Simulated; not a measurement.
# Br6Ru2, a composed functional: a self-consistent calculation at fixed positions

Program: an electronic-structure code (development build), plane waves with its own PAW datasets. The cell matches entry 1535293 of the Crystallography Open Database, at 0.999 times its volume per atom.

## Input

Lengths are in Å, energies in eV and positions fractional. Keys for the starting density, mixing and convergence are left out.

```yaml
crystal:
  lattice:
    - [6.51842133, 0.0, 0.0]
    - [-3.25921067, 5.6451138, 0.0]
    - [0.0, 0.0, 5.88232176]
  atoms:
    - { symbol: Br, position: [0.31, 0.0, 0.25], spin: 0.0 }
    - { symbol: Br, position: [0.31, 0.31, 0.75], spin: 0.0 }
    - { symbol: Br, position: [0.0, 0.31, 0.25], spin: 0.0 }
    - { symbol: Br, position: [0.69, 0.0, 0.75], spin: 0.0 }
    - { symbol: Br, position: [0.69, 0.69, 0.25], spin: 0.0 }
    - { symbol: Br, position: [0.0, 0.69, 0.75], spin: 0.0 }
    - { symbol: Ru, position: [0.0, 0.0, 0.0], spin: 2.0 }
    - { symbol: Ru, position: [0.0, 0.0, 0.5], spin: -2.0 }
kpoints:
  mp_grid: { grid: [3, 3, 3], shift: [0.0, 0.0, 0.0] }
magnetization:
  spin_polarized: true
scf:
  occupations: { method: cold, width: 0.0899 }
hamiltonian:
  pseudopotentials: { kind: paw }
  xc: { exchange: rpw86, correlation: pbe }
basis:
  ecutwfc: 420
```

## Result

- Free energy: -28751.7931 eV per cell, -3593.9741 eV per atom (its zero depends on the PAW datasets)
- Energy extrapolated to zero smearing: -28751.7980 eV per cell
- Valence electrons: 74
- k-points at the start of the run: 7
- Spin: collinear
- Total spin moment of the cell: about -1.4 μB

Electrons near each atom are the smooth valence density's integral over a sphere (radii in Å: Br 1.40, Ru 1.40). The spheres may overlap, only waves up to 11 Å⁻¹ are summed, and the values aren't ionic charges. The spin moments are the program's own, from other spheres that don't overlap.

| Atom | Electrons | Spin moment, μB |
|---|---|---|
| Br 1 | 6.11 | -0.04 |
| Br 2 | 6.11 | -0.04 |
| Br 3 | 6.11 | -0.04 |
| Br 4 | 6.11 | -0.04 |
| Br 5 | 6.11 | -0.04 |
| Br 6 | 6.11 | -0.04 |
| Ru 7 | 15.17 | -0.48 |
| Ru 8 | 15.17 | -0.48 |

Long-wave Fourier components of the smooth valence density, as its integral over the cell times exp(-iG·r), in electrons:

| h k l | d, Å | Re | Im |
|---|---|---|---|
| 0 1 0 | 5.645 | 30.0 | 0.00 |
| 1 -1 0 | 5.645 | 30.0 | 0.00 |
| 1 0 0 | 5.645 | 30.0 | 0.00 |
| 1 -2 0 | 3.259 | 11.1 | 0.00 |
| 2 -1 0 | 3.259 | 11.1 | 0.00 |
| 1 1 0 | 3.259 | 11.1 | 0.00 |
| 0 0 2 | 2.941 | 2.36 | 0.00 |
| 1 -2 1 | 2.851 | -12.9 | 0.00 |
| 1 -2 -1 | 2.851 | 12.9 | 0.00 |
| 2 -1 1 | 2.851 | 12.9 | 0.00 |
| 2 -1 -1 | 2.851 | -12.9 | 0.00 |
| 1 1 1 | 2.851 | -12.9 | 0.00 |
| 1 1 -1 | 2.851 | 12.9 | 0.00 |
| 0 2 0 | 2.823 | 15.4 | 0.00 |

This state isn't known to be the ground state.
